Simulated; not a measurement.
# O6HgAs2, PBE: a self-consistent calculation at fixed positions

Program: an electronic-structure code (development build), plane waves with its own PAW datasets. The cell is a known structure type with other elements put in, then strained and with its atoms displaced. It was generated, and needn't be a real material.

## Input

Lengths are in Å, energies in eV and positions fractional. Keys for the starting density, mixing and convergence are left out.

```yaml
crystal:
  lattice:
    - [2.366418, 4.425867, 0.056616]
    - [-2.469137, 4.485172, 0.014794]
    - [0.042442, 0.04184, 5.038084]
  atoms:
    - { symbol: O, position: [0.352673, 0.623346, 0.257943] }
    - { symbol: O, position: [0.977818, 0.411569, 0.284522] }
    - { symbol: O, position: [0.645379, 0.008176, 0.255186] }
    - { symbol: O, position: [0.969304, 0.648877, 0.728822] }
    - { symbol: O, position: [0.630197, 0.421521, 0.673471] }
    - { symbol: O, position: [0.333734, 0.993565, 0.704899] }
    - { symbol: Hg, position: [0.02193, 0.9863, 0.997387] }
    - { symbol: As, position: [0.347536, 0.366596, 0.463239] }
    - { symbol: As, position: [0.709548, 0.639879, 0.480756] }
kpoints:
  mp_grid: { grid: [4, 4, 4], shift: [0.5, 0.0, 0.5] }
magnetization:
  spin_polarized: false
scf:
  occupations: { method: fermi_dirac }
  lower_state_search: "off"
hamiltonian:
  pseudopotentials: { kind: paw }
  xc: pbe
basis:
  ecutwfc: 420
```

## Result

- Free energy: -26920.6853 eV per cell, -2991.1873 eV per atom (its zero depends on the PAW datasets)
- Energy extrapolated to zero smearing: -26920.6825 eV per cell
- Valence electrons: 86
- k-points at the start of the run: 32
- Spin: not polarised

Electrons near each atom are the smooth valence density's integral over a sphere (radii in Å: O 0.95, Hg 1.40, As 1.40). The spheres may overlap, only waves up to 11 Å⁻¹ are summed, and the values aren't ionic charges.

| Atom | Electrons |
|---|---|
| O 1 | 5.82 |
| O 2 | 5.99 |
| O 3 | 5.63 |
| O 4 | 5.64 |
| O 5 | 5.83 |
| O 6 | 5.53 |
| Hg 7 | 18.52 |
| As 8 | 15.31 |
| As 9 | 16.64 |

Long-wave Fourier components of the smooth valence density, as the integral over the cell of the density times exp(-iG·r), in electrons:

| h k l | d, Å | Re | Im |
|---|---|---|---|
| 0 0 1 | 5.037 | -14.3 | -4.72 |
| 1 1 0 | 4.454 | 2.92 | 0.06 |
| 0 1 0 | 4.292 | -5.27 | 4.21 |
| 1 0 0 | 4.207 | 3.42 | 0.58 |
| 1 1 1 | 3.365 | 26.6 | 1.18 |
| 1 1 -1 | 3.309 | 16.1 | -1.67 |
| 0 1 -1 | 3.279 | 30.4 | -1.69 |
| 1 0 1 | 3.266 | 22.0 | -1.68 |
| 0 1 1 | 3.255 | 26.0 | 4.78 |
| 1 0 -1 | 3.193 | 22.0 | -6.49 |
| 1 2 0 | 2.558 | 17.1 | -1.99 |
| 0 0 2 | 2.518 | 6.46 | 2.31 |
| 2 1 0 | 2.503 | 13.9 | -9.59 |
| 1 -1 0 | 2.417 | 16.9 | -6.87 |

This state isn't known to be the ground state.
